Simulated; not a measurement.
# Ti4C2S2, PBEsol: a self-consistent calculation at fixed positions

Program: an electronic-structure code (development build), plane waves with its own PAW datasets. The cell matches entry 9008971 of the Crystallography Open Database, at 0.997 times its volume per atom.

## Input

Lengths are in Å, energies in eV and positions fractional. Keys for the starting density, mixing and convergence are left out.

```yaml
crystal:
  lattice:
    - [1.603218, 2.776853, 0.0]
    - [-1.603218, 2.776853, 0.0]
    - [0.0, 0.0, 11.187563]
  atoms:
    - { symbol: Ti, position: [0.33333, 0.33334, 0.099] }
    - { symbol: Ti, position: [0.66666, 0.66667, 0.599] }
    - { symbol: Ti, position: [0.33333, 0.33334, 0.401] }
    - { symbol: Ti, position: [0.66667, 0.66667, 0.901] }
    - { symbol: C, position: [0.0, 0.0, 0.0] }
    - { symbol: C, position: [0.0, 0.0, 0.5] }
    - { symbol: S, position: [0.66667, 0.66666, 0.25] }
    - { symbol: S, position: [0.33334, 0.33333, 0.75] }
kpoints:
  mp_grid: { grid: [6, 6, 2], shift: [0.0, 0.0, 0.0] }
magnetization:
  spin_polarized: false
scf:
  occupations: { method: gaussian, width: 0.0124 }
  lower_state_search: "off"
hamiltonian:
  pseudopotentials: { kind: paw }
  xc: pbesol
basis:
  ecutwfc: 420
```

## Result

- Free energy: -12169.8672 eV per cell, -1521.2334 eV per atom (its zero depends on the PAW datasets)
- Energy extrapolated to zero smearing: -12169.8671 eV per cell
- Valence electrons: 68
- k-points at the start of the run: 14
- Spin: not polarised

Electrons near each atom are the smooth valence density's integral over a sphere (radii in Å: Ti 1.40, C 1.06, S 1.32). The spheres may overlap, only waves up to 11 Å⁻¹ are summed, and the values aren't ionic charges.

| Atom | Electrons |
|---|---|
| Ti 1 | 11.35 |
| Ti 2 | 11.35 |
| Ti 3 | 11.35 |
| Ti 4 | 11.35 |
| C 5 | 3.91 |
| C 6 | 3.91 |
| S 7 | 5.59 |
| S 8 | 5.59 |

Long-wave Fourier components of the smooth valence density, as its integral over the cell times exp(-iG·r), in electrons:

| h k l | d, Å | Re | Im |
|---|---|---|---|
| 0 0 2 | 5.594 | 10.6 | 0.00 |
| 0 0 4 | 2.797 | -12.6 | 0.00 |
| 0 1 0 | 2.777 | -11.5 | 0.00 |
| 1 0 0 | 2.777 | -11.5 | 0.00 |
| 1 1 0 | 2.777 | -11.5 | 0.00 |
| 0 1 1 | 2.695 | -9.71 | 0.00 |
| 0 1 -1 | 2.695 | 9.71 | 0.00 |
| 1 0 1 | 2.695 | -9.71 | 0.00 |
| 1 0 -1 | 2.695 | 9.71 | 0.00 |
| 1 1 1 | 2.695 | 9.71 | 0.00 |
| 1 1 -1 | 2.695 | -9.71 | 0.00 |
| 0 1 2 | 2.487 | 1.53 | 0.00 |
| 0 1 -2 | 2.487 | 1.53 | 0.00 |
| 1 0 2 | 2.487 | 1.53 | 0.00 |

This state isn't known to be the ground state.
